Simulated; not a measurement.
# Cd2, a composed functional: a self-consistent calculation at fixed positions

Program: an electronic-structure code (development build), plane waves with its own PAW datasets. The cell matches entry 9012436 of the Crystallography Open Database, at 1.042 times its volume per atom.

## Input

Lengths are in Å, energies in eV and positions fractional. Keys for the starting density, mixing and convergence are left out.

```yaml
crystal:
  lattice:
    - [3.01376886, 0.0, 0.0]
    - [-1.50688443, 2.61000026, 0.0]
    - [0.0, 0.0, 5.68359645]
  atoms:
    - { symbol: Cd, position: [0.33333, 0.66667, 0.25] }
    - { symbol: Cd, position: [0.66666, 0.33333, 0.75] }
kpoints:
  mp_grid: { grid: [7, 7, 3], shift: [0.0, 0.0, 0.0] }
magnetization:
  spin_polarized: false
scf:
  occupations: { method: fermi_dirac }
  lower_state_search: "off"
hamiltonian:
  pseudopotentials: { kind: paw }
  xc: { exchange: r2scan, correlation: pbe }
basis:
  ecutwfc: 500
```

## Result

- Free energy: -16535.7335 eV per cell, -8267.8667 eV per atom (its zero depends on the PAW datasets)
- Energy extrapolated to zero smearing: -16535.7243 eV per cell
- Valence electrons: 40
- k-points at the start of the run: 16
- Spin: not polarised

Electrons near each atom are the smooth valence density's integral over a sphere (radii in Å: Cd 1.40). The spheres may overlap, only waves up to 11 Å⁻¹ are summed, and the values aren't ionic charges.

| Atom | Electrons |
|---|---|
| Cd 1 | 18.72 |
| Cd 2 | 18.72 |

Long-wave Fourier components of the smooth valence density, as its integral over the cell times exp(-iG·r), in electrons:

| h k l | d, Å | Re | Im |
|---|---|---|---|
| 0 0 2 | 2.842 | -25.9 | 0.00 |
| 0 1 0 | 2.610 | -12.1 | 0.00 |
| 1 0 0 | 2.610 | -12.1 | 0.00 |
| 1 -1 0 | 2.610 | -12.1 | 0.00 |
| 0 1 1 | 2.372 | 19.2 | 0.00 |
| 0 1 -1 | 2.372 | -19.2 | 0.00 |
| 1 0 1 | 2.372 | -19.2 | 0.00 |
| 1 0 -1 | 2.372 | 19.2 | 0.00 |
| 1 -1 1 | 2.372 | 19.2 | 0.00 |
| 1 -1 -1 | 2.372 | -19.2 | 0.00 |
| 0 1 2 | 1.922 | 8.82 | 0.00 |
| 0 1 -2 | 1.922 | 8.82 | 0.00 |
| 1 0 2 | 1.922 | 8.82 | 0.00 |
| 1 0 -2 | 1.922 | 8.82 | 0.00 |

This state isn't known to be the ground state.
